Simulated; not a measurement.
# Fe4Cr4P4, PBE: a self-consistent calculation at fixed positions

Program: an electronic-structure code (development build), plane waves with its own PAW datasets. The cell is strained, with displaced atoms. It was generated, and needn't be a real material.

## Input

Lengths are in Å, energies in eV and positions fractional. Keys for the starting density, mixing and convergence are left out.

```yaml
crystal:
  lattice:
    - [5.855425, 0.061872, -0.017989]
    - [0.037857, 3.647528, 0.065172]
    - [-0.020533, 0.121579, 6.693216]
  atoms:
    - { symbol: Fe, position: [0.164696, 0.22756, 0.547392] }
    - { symbol: Fe, position: [0.355874, 0.744327, 0.059922] }
    - { symbol: Fe, position: [0.640232, 0.245582, 0.921868] }
    - { symbol: Fe, position: [0.849874, 0.761854, 0.455388] }
    - { symbol: Cr, position: [0.036317, 0.255707, 0.161268] }
    - { symbol: Cr, position: [0.482584, 0.760546, 0.640167] }
    - { symbol: Cr, position: [0.535381, 0.273101, 0.320962] }
    - { symbol: Cr, position: [0.964816, 0.780289, 0.826895] }
    - { symbol: P, position: [0.770254, 0.238333, 0.62649] }
    - { symbol: P, position: [0.740405, 0.723143, 0.111442] }
    - { symbol: P, position: [0.261357, 0.250029, 0.887643] }
    - { symbol: P, position: [0.239732, 0.699292, 0.387637] }
kpoints:
  mp_grid: { grid: [3, 5, 3], shift: [0.0, 0.5, 0.0] }
magnetization:
  spin_polarized: false
scf:
  occupations: { method: fermi_dirac, width: 0.0627 }
  lower_state_search: "off"
hamiltonian:
  pseudopotentials: { kind: paw }
  xc: pbe
basis:
  ecutwfc: 420
```

## Result

- Free energy: -34460.4686 eV per cell, -2871.7057 eV per atom (its zero depends on the PAW datasets)
- Energy extrapolated to zero smearing: -34460.3623 eV per cell
- Valence electrons: 140
- k-points at the start of the run: 23
- Spin: not polarised

Electrons near each atom are the smooth valence density's integral over a sphere (radii in Å: Fe 1.40, Cr 1.40, P 1.39). The spheres may overlap, only waves up to 11 Å⁻¹ are summed, and the values aren't ionic charges.

| Atom | Electrons |
|---|---|
| Fe 1 | 16.53 |
| Fe 2 | 16.46 |
| Fe 3 | 16.54 |
| Fe 4 | 16.45 |
| Cr 5 | 13.57 |
| Cr 6 | 13.67 |
| Cr 7 | 13.57 |
| Cr 8 | 13.64 |
| P 9 | 5.55 |
| P 10 | 5.24 |
| P 11 | 5.34 |
| P 12 | 5.58 |

Long-wave Fourier components of the smooth valence density, as its integral over the cell times exp(-iG·r), in electrons:

| h k l | d, Å | Re | Im |
|---|---|---|---|
| 0 0 1 | 6.690 | -2.25 | 0.88 |
| 1 0 0 | 5.854 | -2.29 | 0.31 |
| 1 0 -1 | 4.420 | -3.44 | -1.07 |
| 1 0 1 | 4.391 | -11.1 | 0.31 |
| 0 1 0 | 3.645 | 2.38 | -0.17 |
| 0 0 2 | 3.345 | 18.9 | -1.37 |
| 0 1 1 | 3.251 | -12.6 | 2.71 |
| 0 1 -1 | 3.153 | 9.44 | -7.41 |
| 1 1 0 | 3.124 | 1.22 | 1.06 |
| 1 -1 0 | 3.065 | 5.93 | -0.23 |
| 2 0 0 | 2.927 | 13.5 | -1.13 |
| 1 0 -2 | 2.913 | 22.9 | -3.87 |
| 1 0 2 | 2.896 | -23.6 | -3.30 |
| 1 1 1 | 2.861 | 22.0 | 0.94 |

This state isn't known to be the ground state.
